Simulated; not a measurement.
# Si2Pt2La, r2SCAN: a self-consistent calculation at fixed positions

Program: an electronic-structure code (development build), plane waves with its own PAW datasets. The cell is strained, with displaced atoms. It was generated, and needn't be a real material.

## Input

Lengths are in Å, energies in eV and positions fractional. Keys for the starting density, mixing and convergence are left out.

```yaml
crystal:
  lattice:
    - [0.059502, 4.298215, -0.031916]
    - [4.378917, 0.059502, 0.032369]
    - [2.182107, 2.215443, -5.026252]
  atoms:
    - { symbol: Si, position: [0.339509, 0.339144, 0.264076] }
    - { symbol: Si, position: [0.62285, 0.560908, 0.759014] }
    - { symbol: Pt, position: [0.717952, 0.257435, 0.516214] }
    - { symbol: Pt, position: [0.253709, 0.77857, 0.515986] }
    - { symbol: La, position: [0.987675, 0.980402, 0.992622] }
kpoints:
  mp_grid: { grid: [5, 5, 4], shift: [0.0, 0.5, 0.5] }
magnetization:
  spin_polarized: false
scf:
  occupations: { method: fermi_dirac, width: 0.017 }
  lower_state_search: "off"
hamiltonian:
  pseudopotentials: { kind: paw }
  xc: r2scan
basis:
  ecutwfc: 500
```

## Result

- Free energy: -32621.2635 eV per cell, -6524.2527 eV per atom (its zero depends on the PAW datasets)
- Energy extrapolated to zero smearing: -32621.2623 eV per cell
- Valence electrons: 55
- k-points at the start of the run: 50
- Spin: not polarised

Electrons near each atom are the smooth valence density's integral over a sphere (radii in Å: Si 1.40, Pt 1.40, La 1.40). The spheres may overlap, only waves up to 11 Å⁻¹ are summed, and the values aren't ionic charges.

| Atom | Electrons |
|---|---|
| Si 1 | 3.66 |
| Si 2 | 3.79 |
| Pt 3 | 17.26 |
| Pt 4 | 17.21 |
| La 5 | 8.19 |

Long-wave Fourier components of the smooth valence density, as its integral over the cell times exp(-iG·r), in electrons:

| h k l | d, Å | Re | Im |
|---|---|---|---|
| 0 0 1 | 5.026 | -22.4 | 3.37 |
| 0 1 0 | 4.036 | 4.83 | -0.41 |
| 0 1 1 | 3.991 | 1.73 | 0.79 |
| 1 0 1 | 3.972 | 5.85 | 0.56 |
| 1 0 0 | 3.930 | 0.44 | -0.10 |
| 1 1 1 | 3.110 | -15.8 | 4.74 |
| 1 -1 0 | 3.025 | -15.5 | -5.11 |
| 0 1 -1 | 2.680 | 2.70 | 0.60 |
| 1 0 2 | 2.662 | 1.88 | 0.75 |
| 1 1 2 | 2.644 | 21.3 | -3.42 |
| 1 1 0 | 2.644 | 21.8 | 0.08 |
| 0 1 2 | 2.641 | 5.17 | 0.47 |
| 1 0 -1 | 2.623 | 6.12 | 0.69 |
| 1 -1 1 | 2.616 | 22.0 | 1.89 |

This state isn't known to be the ground state.
